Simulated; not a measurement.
# Cl12Ir3Hg, r2SCAN: a self-consistent calculation at fixed positions

Program: an electronic-structure code (development build), plane waves with its own PAW datasets. The cell is a crystal's, with a point defect. It was generated, and needn't be a real material.

## Input

Lengths are in Å, energies in eV and positions fractional. Keys for the starting density, mixing and convergence are left out.

```yaml
crystal:
  lattice:
    - [-3.477239, 4.958671, 0.055454]
    - [3.338803, 0.019614, 10.56455]
    - [3.454497, 4.942559, -0.029379]
  atoms:
    - { symbol: Cl, position: [0.275188, 0.074305, 0.455041] }
    - { symbol: Cl, position: [0.796737, 0.071113, 0.954781] }
    - { symbol: Cl, position: [0.989956, 0.435668, 0.799472] }
    - { symbol: Cl, position: [0.476304, 0.427424, 0.246573] }
    - { symbol: Cl, position: [0.730406, 0.920128, 0.542133] }
    - { symbol: Cl, position: [0.221808, 0.90792, 0.035853] }
    - { symbol: Cl, position: [0.035123, 0.577505, 0.200183] }
    - { symbol: Cl, position: [0.560477, 0.57179, 0.752034] }
    - { symbol: Ir, position: [0.051557, 0.074582, 0.219964] }
    - { symbol: Ir, position: [0.214181, 0.414429, 0.030961] }
    - { symbol: Hg, position: [0.947143, 0.91151, 0.792893] }
    - { symbol: Ir, position: [0.810568, 0.579437, 0.944033] }
    - { symbol: Cl, position: [0.331877, 0.249555, 0.897939] }
    - { symbol: Cl, position: [0.920384, 0.253963, 0.339273] }
    - { symbol: Cl, position: [0.650855, 0.740611, 0.096777] }
    - { symbol: Cl, position: [0.084762, 0.755889, 0.653509] }
kpoints:
  mp_grid: { grid: [3, 2, 4], shift: [0.0, 0.0, 0.0] }
magnetization:
  spin_polarized: false
scf:
  occupations: { method: fermi_dirac }
  lower_state_search: "off"
hamiltonian:
  pseudopotentials: { kind: paw }
  xc: r2scan
basis:
  ecutwfc: 500
```

## Result

- Free energy: -62683.9488 eV per cell, -3917.7468 eV per atom (its zero depends on the PAW datasets)
- Energy extrapolated to zero smearing: -62683.8497 eV per cell
- Valence electrons: 155
- k-points at the start of the run: 14
- Spin: not polarised

Electrons near each atom are the smooth valence density's integral over a sphere (radii in Å: Cl 1.28, Ir 1.40, Hg 1.40). The spheres may overlap, only waves up to 11 Å⁻¹ are summed, and the values aren't ionic charges.

| Atom | Electrons |
|---|---|
| Cl 1 | 6.32 |
| Cl 2 | 6.26 |
| Cl 3 | 6.46 |
| Cl 4 | 6.30 |
| Cl 5 | 6.33 |
| Cl 6 | 6.21 |
| Cl 7 | 6.26 |
| Cl 8 | 6.41 |
| Ir 9 | 15.88 |
| Ir 10 | 16.20 |
| Hg 11 | 19.08 |
| Ir 12 | 16.34 |
| Cl 13 | 6.35 |
| Cl 14 | 6.30 |
| Cl 15 | 6.36 |
| Cl 16 | 6.43 |

Long-wave Fourier components of the smooth valence density, as its integral over the cell times exp(-iG·r), in electrons:

| h k l | d, Å | Re | Im |
|---|---|---|---|
| 0 1 0 | 10.604 | 1.75 | 3.71 |
| 1 0 0 | 5.527 | 43.0 | 0.15 |
| 0 0 1 | 5.497 | 41.1 | 4.73 |
| 1 -1 0 | 5.464 | 41.6 | -2.84 |
| 0 1 1 | 5.451 | -42.7 | 1.10 |
| 0 2 0 | 5.302 | 33.5 | 4.78 |
| 1 0 1 | 4.950 | -4.99 | 3.22 |
| 1 1 1 | 4.495 | -32.4 | 0.28 |
| 1 1 0 | 4.483 | -3.04 | 3.31 |
| 1 -1 1 | 4.477 | 25.4 | 3.23 |
| 0 1 -1 | 4.458 | 0.71 | 0.66 |
| 0 2 1 | 4.385 | -3.02 | 3.69 |
| 1 -2 0 | 4.384 | 0.42 | -0.14 |
| 1 2 1 | 3.628 | -2.36 | 3.35 |

This state isn't known to be the ground state.
